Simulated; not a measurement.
# N2Th2, revPBE: a self-consistent calculation at fixed positions

Program: an electronic-structure code (development build), plane waves with its own PAW datasets. The cell is strained, with displaced atoms. It was generated, and needn't be a real material.

## Input

Lengths are in Å, energies in eV and positions fractional. Keys for the starting density, mixing and convergence are left out.

```yaml
crystal:
  lattice:
    - [-2.555019, 5.149472, 2.57283]
    - [2.56913, 0.00057, 2.585802]
    - [2.57409, 2.586467, -0.00439]
  atoms:
    - { symbol: "N", position: [0.99888, 3.1e-05, 0.006202] }
    - { symbol: "N", position: [0.499254, 0.512001, 0.982043] }
    - { symbol: Th, position: [0.251309, 0.742593, 0.493849] }
    - { symbol: Th, position: [0.748467, 0.253659, 0.491003] }
kpoints:
  mp_grid: { grid: [3, 6, 6], shift: [0.5, 0.0, 0.5] }
magnetization:
  spin_polarized: false
scf:
  occupations: { method: fermi_dirac, width: 0.0488 }
  lower_state_search: "off"
hamiltonian:
  pseudopotentials: { kind: paw }
  xc: revpbe
basis:
  ecutwfc: 420
```

## Result

- Free energy: -27269.4477 eV per cell, -6817.3619 eV per atom (its zero depends on the PAW datasets)
- Energy extrapolated to zero smearing: -27269.4402 eV per cell
- Valence electrons: 34
- k-points at the start of the run: 54
- Spin: not polarised

Electrons near each atom are the smooth valence density's integral over a sphere (radii in Å: N 1.02, Th 1.40). The spheres may overlap, only waves up to 11 Å⁻¹ are summed, and the values aren't ionic charges.

| Atom | Electrons |
|---|---|
| N 1 | 4.84 |
| N 2 | 4.85 |
| Th 3 | 8.68 |
| Th 4 | 8.68 |

Long-wave Fourier components of the smooth valence density, as its integral over the cell times exp(-iG·r), in electrons:

| h k l | d, Å | Re | Im |
|---|---|---|---|
| 1 0 0 | 5.934 | -0.16 | 0.01 |
| 1 0 1 | 3.119 | 0.18 | -0.54 |
| 0 1 0 | 3.118 | -0.28 | 0.27 |
| 0 1 1 | 3.104 | 0.22 | -0.26 |
| 0 0 1 | 2.985 | -0.72 | -0.11 |
| 1 1 1 | 2.978 | -0.68 | -0.42 |
| 1 -1 0 | 2.977 | -0.69 | 0.39 |
| 2 0 0 | 2.967 | -0.66 | 0.07 |
| 1 1 0 | 2.585 | 11.5 | -0.13 |
| 2 0 1 | 2.580 | 11.4 | 0.56 |
| 1 -1 -1 | 2.568 | 11.3 | -0.27 |
| 1 0 -1 | 2.367 | 0.01 | 0.42 |
| 2 1 1 | 2.367 | -0.04 | -0.20 |
| 2 -1 0 | 2.359 | 0.23 | -0.19 |

This state isn't known to be the ground state.
